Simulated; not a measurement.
# BeHf2, r2SCAN: a self-consistent calculation at fixed positions

Program: an electronic-structure code (development build), plane waves with its own PAW datasets. The cell is a known structure type with other elements put in, at an estimated volume. It was generated, and needn't be a real material.

## Input

Lengths are in Å, energies in eV and positions fractional. Keys for the starting density, mixing and convergence are left out.

```yaml
crystal:
  lattice:
    - [0.0, 3.166603, 0.0]
    - [3.166603, 0.0, 0.0]
    - [1.583302, 1.583302, -5.386927]
  atoms:
    - { symbol: Be, position: [0.0, 0.0, 0.0] }
    - { symbol: Hf, position: [0.33, 0.33, 0.34] }
    - { symbol: Hf, position: [0.67, 0.67, 0.66] }
kpoints:
  mp_grid: { grid: [6, 6, 4], shift: [0.0, 0.0, 0.0] }
magnetization:
  spin_polarized: false
scf:
  occupations: { method: fermi_dirac }
  lower_state_search: "off"
hamiltonian:
  pseudopotentials: { kind: paw }
  xc: r2scan
basis:
  ecutwfc: 500
```

## Result

- Free energy: -31558.8680 eV per cell, -10519.6227 eV per atom (its zero depends on the PAW datasets)
- Energy extrapolated to zero smearing: -31558.8362 eV per cell
- Valence electrons: 54
- k-points at the start of the run: 47
- Spin: not polarised

Electrons near each atom are the smooth valence density's integral over a sphere (radii in Å: Be 1.31, Hf 1.40). The spheres may overlap, only waves up to 11 Å⁻¹ are summed, and the values aren't ionic charges.

| Atom | Electrons |
|---|---|
| Be 1 | 1.66 |
| Hf 2 | 24.15 |
| Hf 3 | 24.15 |

Long-wave Fourier components of the smooth valence density, as its integral over the cell times exp(-iG·r), in electrons:

| h k l | d, Å | Re | Im |
|---|---|---|---|
| 0 0 1 | 5.387 | -22.8 | 0.00 |
| 0 1 0 | 3.038 | -16.3 | 0.00 |
| 0 1 1 | 3.038 | -16.3 | 0.00 |
| 1 0 0 | 3.038 | -16.3 | 0.00 |
| 1 0 1 | 3.038 | -16.3 | 0.00 |
| 0 0 2 | 2.693 | -13.2 | 0.00 |
| 0 1 2 | 2.375 | 29.1 | 0.00 |
| 0 1 -1 | 2.375 | 29.1 | 0.00 |
| 1 0 2 | 2.375 | 29.1 | 0.00 |
| 1 0 -1 | 2.375 | 29.1 | 0.00 |
| 1 1 1 | 2.239 | 27.4 | 0.00 |
| 1 -1 0 | 2.239 | 27.4 | 0.00 |
| 1 1 2 | 2.068 | -13.4 | 0.00 |
| 1 1 0 | 2.068 | -13.4 | 0.00 |

This state isn't known to be the ground state.
